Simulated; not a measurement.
# Pd3S8P2, PBE: a self-consistent calculation at fixed positions

Program: an electronic-structure code (development build), plane waves with its own PAW datasets. The cell is a slab in vacuum. It was generated, and needn't be a real material.

## Input

Lengths are in Å, energies in eV and positions fractional. Keys for the starting density, mixing and convergence are left out.

```yaml
crystal:
  lattice:
    - [9.981063, 0.0, 0.0]
    - [2.356282, -6.417681, 0.0]
    - [0.0, 0.0, 18.71781649]
  atoms:
    - { symbol: Pd, position: [0.699143, 0.762105, 0.56312506] }
    - { symbol: Pd, position: [0.906665, 0.411237, 0.44626423] }
    - { symbol: Pd, position: [0.709764, 0.266028, 0.55938898] }
    - { symbol: S, position: [0.932641, 0.647046, 0.52461814] }
    - { symbol: S, position: [0.929103, 0.15999, 0.52529576] }
    - { symbol: S, position: [0.135784, 0.812467, 0.39907837] }
    - { symbol: S, position: [0.460021, 0.899271, 0.60092163] }
    - { symbol: S, position: [0.654712, 0.043247, 0.48265209] }
    - { symbol: S, position: [0.46007, 0.387311, 0.59606337] }
    - { symbol: P, position: [0.941063, 0.397625, 0.60075722] }
    - { symbol: P, position: [0.454526, 0.145825, 0.53741786] }
    - { symbol: S, position: [0.518081, 0.619915, 0.41935743] }
    - { symbol: S, position: [0.280565, 0.235178, 0.46131789] }
kpoints:
  mp_grid: { grid: [2, 3, 1], shift: [0.0, 0.5, 0.0] }
magnetization:
  spin_polarized: false
scf:
  occupations: { method: fermi_dirac }
hamiltonian:
  pseudopotentials: { kind: paw }
  xc: pbe
basis:
  ecutwfc: 420
efield:
  axis: 3
  dipole_correction: true
```

## Result

- Free energy: -29639.3859 eV per cell, -2279.9528 eV per atom (its zero depends on the PAW datasets)
- Energy extrapolated to zero smearing: -29639.0925 eV per cell
- Valence electrons: 112
- k-points at the start of the run: 4
- Spin: not polarised

Electrons near each atom are the smooth valence density's integral over a sphere (radii in Å: Pd 1.40, S 1.32, P 1.39). The spheres may overlap, only waves up to 11 Å⁻¹ are summed, and the values aren't ionic charges.

| Atom | Electrons |
|---|---|
| Pd 1 | 17.33 |
| Pd 2 | 17.27 |
| Pd 3 | 17.47 |
| S 4 | 5.44 |
| S 5 | 5.62 |
| S 6 | 4.75 |
| S 7 | 5.40 |
| S 8 | 5.44 |
| S 9 | 5.42 |
| P 10 | 4.43 |
| P 11 | 5.42 |
| S 12 | 4.75 |
| S 13 | 5.10 |

Long-wave Fourier components of the smooth valence density, as its integral over the cell times exp(-iG·r), in electrons:

| h k l | d, Å | Re | Im |
|---|---|---|---|
| 0 0 1 | 18.718 | -101 | 11.6 |
| 1 0 0 | 9.370 | -2.46 | 39.8 |
| 0 0 2 | 9.359 | 71.9 | -19.4 |
| 1 0 1 | 8.378 | -10.6 | -47.7 |
| 1 0 -1 | 8.378 | 13.0 | -27.2 |
| 1 0 2 | 6.622 | 22.5 | 48.0 |
| 1 0 -2 | 6.622 | -18.6 | 13.6 |
| 1 1 0 | 6.427 | -10.6 | -14.2 |
| 0 1 0 | 6.418 | -11.4 | -12.6 |
| 0 0 3 | 6.239 | -36.2 | 21.4 |
| 1 1 1 | 6.079 | 7.39 | 9.21 |
| 1 1 -1 | 6.079 | 13.5 | 15.6 |
| 0 1 1 | 6.071 | 12.2 | 16.0 |
| 0 1 -1 | 6.071 | 8.02 | 9.43 |

This state isn't known to be the ground state.
